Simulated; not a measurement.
# Sr4F4Hg4S8, a composed functional: a self-consistent calculation at fixed positions

Program: an electronic-structure code (development build), plane waves with its own PAW datasets. The cell is a slab in vacuum. It was generated, and needn't be a real material.

## Input

Lengths are in Å, energies in eV and positions fractional. Keys for the starting density, mixing and convergence are left out.

```yaml
crystal:
  lattice:
    - [4.060741, 0.0, 0.0]
    - [-0.339531, 14.703044, 0.0]
    - [0.0, 0.0, 23.82021422]
  atoms:
    - { symbol: Sr, position: [0.710504, 0.960453, 0.47801698] }
    - { symbol: Sr, position: [0.74176, 0.051899, 0.63782098] }
    - { symbol: Sr, position: [0.228623, 0.127114, 0.35683978] }
    - { symbol: Sr, position: [0.262983, 0.208519, 0.52496653] }
    - { symbol: F, position: [0.711393, 0.012649, 0.37850069] }
    - { symbol: F, position: [0.76162, 0.094717, 0.54324618] }
    - { symbol: F, position: [0.246752, 0.060135, 0.45432758] }
    - { symbol: F, position: [0.26704, 0.156566, 0.613944] }
    - { symbol: Hg, position: [0.767882, 0.410744, 0.39545426] }
    - { symbol: Hg, position: [0.772828, 0.485519, 0.56675416] }
    - { symbol: Hg, position: [0.260032, 0.676508, 0.4374014] }
    - { symbol: Hg, position: [0.259941, 0.751322, 0.60437459] }
    - { symbol: S, position: [0.722862, 0.636476, 0.35724233] }
    - { symbol: S, position: [0.741508, 0.710368, 0.52037831] }
    - { symbol: S, position: [0.281986, 0.452733, 0.48165018] }
    - { symbol: S, position: [0.305516, 0.541528, 0.64316022] }
    - { symbol: S, position: [0.758843, 0.225342, 0.4203691] }
    - { symbol: S, position: [0.773823, 0.306349, 0.5866659] }
    - { symbol: S, position: [0.279909, 0.853361, 0.40711925] }
    - { symbol: S, position: [0.221987, 0.914223, 0.57673159] }
kpoints:
  mp_grid: { grid: [5, 2, 1], shift: [0.0, 0.5, 0.0] }
magnetization:
  spin_polarized: false
scf:
  occupations: { method: fermi_dirac, width: 0.0345 }
  lower_state_search: "off"
hamiltonian:
  pseudopotentials: { kind: paw }
  xc: { exchange: r2scan, correlation: pbesol }
efield:
  axis: 3
  dipole_correction: true
  amplitude: 0.054
basis:
  ecutwfc: 500
```

## Result

- Free energy: -80140.3465 eV per cell, -4007.0173 eV per atom (its zero depends on the PAW datasets)
- Energy extrapolated to zero smearing: -80140.2980 eV per cell
- Valence electrons: 196
- k-points at the start of the run: 5
- Spin: not polarised

Electrons near each atom are the smooth valence density's integral over a sphere (radii in Å: Sr 1.40, F 0.96, Hg 1.40, S 1.32). The spheres may overlap, only waves up to 11 Å⁻¹ are summed, and the values aren't ionic charges.

| Atom | Electrons |
|---|---|
| Sr 1 | 8.00 |
| Sr 2 | 7.96 |
| Sr 3 | 7.97 |
| Sr 4 | 8.05 |
| F 5 | 6.71 |
| F 6 | 6.76 |
| F 7 | 6.74 |
| F 8 | 6.75 |
| Hg 9 | 18.32 |
| Hg 10 | 18.32 |
| Hg 11 | 18.31 |
| Hg 12 | 18.38 |
| S 13 | 4.92 |
| S 14 | 5.05 |
| S 15 | 5.02 |
| S 16 | 4.94 |
| S 17 | 5.25 |
| S 18 | 5.13 |
| S 19 | 5.02 |
| S 20 | 5.26 |

Long-wave Fourier components of the smooth valence density, as its integral over the cell times exp(-iG·r), in electrons:

| h k l | d, Å | Re | Im |
|---|---|---|---|
| 0 0 1 | 23.820 | -163 | -0.17 |
| 0 1 0 | 14.703 | -3.53 | 1.78 |
| 0 1 1 | 12.511 | -1.53 | -0.62 |
| 0 1 -1 | 12.511 | 9.24 | -3.62 |
| 0 0 2 | 11.910 | 83.9 | -0.66 |
| 0 1 2 | 9.255 | 2.34 | 0.55 |
| 0 1 -2 | 9.255 | -10.2 | 4.58 |
| 0 0 3 | 7.940 | 0.15 | 2.29 |
| 0 2 0 | 7.351 | 10.1 | -21.9 |
| 0 2 1 | 7.025 | -5.63 | 12.9 |
| 0 2 -1 | 7.025 | -9.54 | 19.6 |
| 0 1 3 | 6.986 | 0.84 | -1.19 |
| 0 1 -3 | 6.986 | 2.68 | -2.44 |
| 0 2 2 | 6.256 | -0.79 | 1.16 |

This state isn't known to be the ground state.
